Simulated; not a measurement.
# Hg16Re16Pt, PBE: a self-consistent calculation at fixed positions

Program: an electronic-structure code (development build), plane waves with its own PAW datasets. The cell is a crystal's, with a point defect. It was generated, and needn't be a real material.

## Input

Lengths are in Å, energies in eV and positions fractional. Keys for the starting density, mixing and convergence are left out.

```yaml
crystal:
  lattice:
    - [-5.85352, 11.966977, 5.657538]
    - [5.710431, -0.060419, 5.635287]
    - [-0.041783, 5.960789, -5.653923]
  atoms:
    - { symbol: Hg, position: [0.989901, 0.009981, 0.992002] }
    - { symbol: Hg, position: [0.99396, 0.5252, 0.993817] }
    - { symbol: Hg, position: [0.245293, 0.248755, 0.995732] }
    - { symbol: Hg, position: [0.247438, 0.745577, 0.001484] }
    - { symbol: Hg, position: [0.502449, 0.502071, 0.004525] }
    - { symbol: Hg, position: [0.488265, 0.009527, 0.507024] }
    - { symbol: Hg, position: [0.505612, 0.00403, 0.003502] }
    - { symbol: Hg, position: [0.507507, 0.490516, 0.489911] }
    - { symbol: Hg, position: [0.749589, 0.735158, 0.00425] }
    - { symbol: Hg, position: [0.755092, 0.265869, 0.504716] }
    - { symbol: Hg, position: [0.752246, 0.233125, 0.000511] }
    - { symbol: Hg, position: [0.75625, 0.740301, 0.504391] }
    - { symbol: Hg, position: [0.006231, 0.494346, 0.469822] }
    - { symbol: Hg, position: [0.013, 0.001366, 0.485187] }
    - { symbol: Hg, position: [0.265046, 0.74736, 0.482216] }
    - { symbol: Hg, position: [0.246488, 0.254755, 0.509362] }
    - { symbol: Re, position: [0.303302, 0.562785, 0.132124] }
    - { symbol: Re, position: [0.313735, 0.058386, 0.121611] }
    - { symbol: Re, position: [0.566647, 0.818526, 0.092973] }
    - { symbol: Re, position: [0.562476, 0.315742, 0.121665] }
    - { symbol: Re, position: [0.814798, 0.049749, 0.10866] }
    - { symbol: Re, position: [0.824357, 0.55954, 0.627204] }
    - { symbol: Re, position: [0.816942, 0.561559, 0.130007] }
    - { symbol: Re, position: [0.816389, 0.066747, 0.626843] }
    - { symbol: Re, position: [0.065817, 0.325182, 0.138016] }
    - { symbol: Re, position: [0.054059, 0.841142, 0.6271] }
    - { symbol: Re, position: [0.053686, 0.829072, 0.139542] }
    - { symbol: Re, position: [0.072357, 0.320585, 0.625435] }
    - { symbol: Re, position: [0.313459, 0.060984, 0.633823] }
    - { symbol: Re, position: [0.309032, 0.542432, 0.620089] }
    - { symbol: Re, position: [0.572265, 0.325914, 0.624771] }
    - { symbol: Re, position: [0.562445, 0.81215, 0.618929] }
    - { symbol: Pt, position: [0.929497, 0.705945, 0.929997] }
kpoints:
  mp_grid: { grid: [2, 3, 3], shift: [0.5, 0.5, 0.0] }
magnetization:
  spin_polarized: false
scf:
  occupations: { method: fermi_dirac }
  lower_state_search: "off"
hamiltonian:
  pseudopotentials: { kind: paw }
  xc: pbe
basis:
  ecutwfc: 420
```

## Result

- Free energy: -407326.2846 eV per cell, -12343.2207 eV per atom (its zero depends on the PAW datasets)
- Energy extrapolated to zero smearing: -407325.0514 eV per cell
- Valence electrons: 578
- k-points at the start of the run: 9
- Spin: not polarised

Electrons near each atom are the smooth valence density's integral over a sphere (radii in Å: Hg 1.40, Re 1.40, Pt 1.40). The spheres may overlap, only waves up to 11 Å⁻¹ are summed, and the values aren't ionic charges.

| Atom | Electrons |
|---|---|
| Hg 1 | 19.31 |
| Hg 2 | 19.82 |
| Hg 3 | 19.20 |
| Hg 4 | 19.03 |
| Hg 5 | 19.03 |
| Hg 6 | 18.99 |
| Hg 7 | 19.27 |
| Hg 8 | 19.08 |
| Hg 9 | 19.28 |
| Hg 10 | 19.08 |
| Hg 11 | 19.11 |
| Hg 12 | 19.02 |
| Hg 13 | 19.29 |
| Hg 14 | 19.32 |
| Hg 15 | 19.10 |
| Hg 16 | 19.27 |
| Re 17 | 13.68 |
| Re 18 | 13.48 |
| Re 19 | 13.72 |
| Re 20 | 13.70 |
| Re 21 | 13.84 |
| Re 22 | 13.73 |
| Re 23 | 13.79 |
| Re 24 | 13.49 |
| Re 25 | 13.83 |
| Re 26 | 13.66 |
| Re 27 | 13.78 |
| Re 28 | 13.72 |
| Re 29 | 13.83 |
| Re 30 | 13.61 |
| Re 31 | 13.56 |
| Re 32 | 13.47 |
| Pt 33 | 17.96 |

Long-wave Fourier components of the smooth valence density, as its integral over the cell times exp(-iG·r), in electrons:

| h k l | d, Å | Re | Im |
|---|---|---|---|
| 1 0 0 | 13.435 | 20.2 | 8.02 |
| 1 0 1 | 7.089 | 5.71 | 15.4 |
| 0 1 0 | 6.874 | -7.40 | 12.9 |
| 0 1 -1 | 6.858 | 4.04 | 16.7 |
| 2 0 0 | 6.717 | 10.0 | 15.2 |
| 1 -1 1 | 6.699 | 6.12 | -3.28 |
| 0 0 1 | 6.639 | 15.9 | 3.40 |
| 1 1 0 | 6.609 | -12.8 | 11.0 |
| 2 0 1 | 5.956 | 2.20 | 9.64 |
| 1 -1 0 | 5.724 | 7.10 | -19.0 |
| 1 1 -1 | 5.650 | -8.60 | 26.6 |
| 2 -1 1 | 5.393 | 10.5 | -8.35 |
| 2 1 0 | 5.292 | -14.7 | 12.6 |
| 1 0 -1 | 5.230 | 17.0 | 11.0 |

This state isn't known to be the ground state.
